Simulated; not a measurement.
# BrBi2O4Yb, PBEsol: a self-consistent calculation at fixed positions

Program: an electronic-structure code (development build), plane waves with its own PAW datasets. The cell is strained, with displaced atoms. It was generated, and needn't be a real material.

## Input

Lengths are in Å, energies in eV and positions fractional. Keys for the starting density, mixing and convergence are left out.

```yaml
crystal:
  lattice:
    - [3.739289, -0.095446, -0.069369]
    - [-0.095446, 3.788893, -0.044547]
    - [-0.16455, -0.10567, 8.994732]
  atoms:
    - { symbol: Br, position: [0.990697, 0.96859, 0.510809] }
    - { symbol: Bi, position: [0.532473, 0.566432, 0.73593] }
    - { symbol: Bi, position: [0.496344, 0.556586, 0.272905] }
    - { symbol: O, position: [0.515977, 0.007792, 0.851151] }
    - { symbol: O, position: [0.995274, 0.530968, 0.867653] }
    - { symbol: O, position: [0.52072, 0.012263, 0.15334] }
    - { symbol: O, position: [0.032147, 0.539747, 0.148275] }
    - { symbol: Yb, position: [0.025156, 0.964635, 0.998693] }
kpoints:
  mp_grid: { grid: [5, 5, 2], shift: [0.0, 0.5, 0.5] }
magnetization:
  spin_polarized: false
scf:
  occupations: { method: fermi_dirac }
  lower_state_search: "off"
hamiltonian:
  pseudopotentials: { kind: paw }
  xc: pbesol
basis:
  ecutwfc: 420
```

## Result

- Free energy: -43143.3158 eV per cell, -5392.9145 eV per atom (its zero depends on the PAW datasets)
- Energy extrapolated to zero smearing: -43143.1766 eV per cell
- Valence electrons: 85
- k-points at the start of the run: 25
- Spin: not polarised

Electrons near each atom are the smooth valence density's integral over a sphere (radii in Å: Br 1.40, Bi 1.40, O 0.95, Yb 1.40). The spheres may overlap, only waves up to 11 Å⁻¹ are summed, and the values aren't ionic charges.

| Atom | Electrons |
|---|---|
| Br 1 | 6.09 |
| Bi 2 | 13.04 |
| Bi 3 | 12.97 |
| O 4 | 5.79 |
| O 5 | 5.79 |
| O 6 | 5.73 |
| O 7 | 5.76 |
| Yb 8 | 22.44 |

Long-wave Fourier components of the smooth valence density, as its integral over the cell times exp(-iG·r), in electrons:

| h k l | d, Å | Re | Im |
|---|---|---|---|
| 0 0 1 | 8.988 | 27.4 | 0.23 |
| 0 0 2 | 4.494 | -1.99 | 1.12 |
| 0 1 0 | 3.784 | 4.39 | 13.6 |
| 1 0 0 | 3.734 | 3.23 | -0.64 |
| 0 1 -1 | 3.519 | 16.0 | 2.70 |
| 1 0 -1 | 3.495 | 19.4 | -3.32 |
| 0 1 1 | 3.457 | 15.0 | 4.12 |
| 1 0 1 | 3.403 | 13.8 | -2.62 |
| 0 0 3 | 2.996 | 2.50 | 2.09 |
| 0 1 -2 | 2.931 | 31.1 | -0.61 |
| 1 0 -2 | 2.927 | 35.1 | -3.00 |
| 0 1 2 | 2.860 | 30.1 | -2.60 |
| 1 0 2 | 2.820 | 32.8 | -4.47 |
| 1 -1 0 | 2.729 | 13.3 | -2.70 |

This state isn't known to be the ground state.
